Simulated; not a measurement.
# Na2P2Mn2, ωPBEh: a self-consistent calculation at fixed positions

Program: an electronic-structure code (development build), plane waves with its own PAW datasets. The cell is a known structure type with other elements put in, at an estimated volume. It was generated, and needn't be a real material.

## Input

Lengths are in Å, energies in eV and positions fractional. Keys for the starting density, mixing and convergence are left out.

```yaml
crystal:
  lattice:
    - [3.884262, 0.0, 0.0]
    - [0.0, 3.884262, 0.0]
    - [0.0, 0.0, 6.986206]
  atoms:
    - { symbol: Na, position: [0.0, 0.5, 0.644] }
    - { symbol: Na, position: [0.5, 0.0, 0.356] }
    - { symbol: P, position: [0.0, 0.5, 0.182] }
    - { symbol: P, position: [0.5, 0.0, 0.818] }
    - { symbol: Mn, position: [0.0, 0.0, 0.0] }
    - { symbol: Mn, position: [0.5, 0.5, 0.0] }
kpoints:
  mp_grid: { grid: [3, 3, 2], shift: [0, 0, 0] }
magnetization:
  spin_polarized: false
scf:
  occupations: { method: fermi_dirac }
hamiltonian:
  pseudopotentials: { kind: paw }
  xc: wpbeh
basis:
  ecutwfc: 420
```

## Result

The hybrid ran on the mesh above. Its free energy and density were then corrected to a 5×5×3 mesh, by adding the change that a PBE run showed between the two meshes.

- Free energy: -12283.8839 eV per cell, -2047.3140 eV per atom (its zero depends on the PAW datasets)
- Valence electrons: 58
- k-points at the start of the run: 6
- Spin: not polarised

Electrons near each atom are the smooth valence density's integral over a sphere (radii in Å: Na 1.40, P 1.39, Mn 1.40). The spheres may overlap, only waves up to 11 Å⁻¹ are summed, and the values aren't ionic charges.

| Atom | Electrons |
|---|---|
| Na 1 | 8.31 |
| Na 2 | 8.31 |
| P 3 | 4.85 |
| P 4 | 4.85 |
| Mn 5 | 14.90 |
| Mn 6 | 14.90 |

Long-wave Fourier components of the smooth valence density, as its integral over the cell times exp(-iG·r), in electrons:

| h k l | d, Å | Re | Im |
|---|---|---|---|
| 0 0 1 | 6.986 | 21.1 | 0.00 |
| 0 0 2 | 3.493 | 16.0 | 0.00 |
| 0 1 1 | 3.395 | 0.00 | -6.81 |
| 0 1 -1 | 3.395 | 0.00 | 6.81 |
| 1 0 1 | 3.395 | 0.00 | 6.81 |
| 1 0 -1 | 3.395 | 0.00 | -6.81 |
| 1 1 0 | 2.747 | 3.83 | 0.00 |
| 1 -1 0 | 2.747 | 3.83 | 0.00 |
| 0 1 2 | 2.597 | 0.00 | 13.9 |
| 0 1 -2 | 2.597 | 0.00 | -13.9 |
| 1 0 2 | 2.597 | 0.00 | -13.9 |
| 1 0 -2 | 2.597 | 0.00 | 13.9 |
| 1 1 1 | 2.556 | 25.4 | 0.00 |
| 1 1 -1 | 2.556 | 25.4 | 0.00 |

This state isn't known to be the ground state.
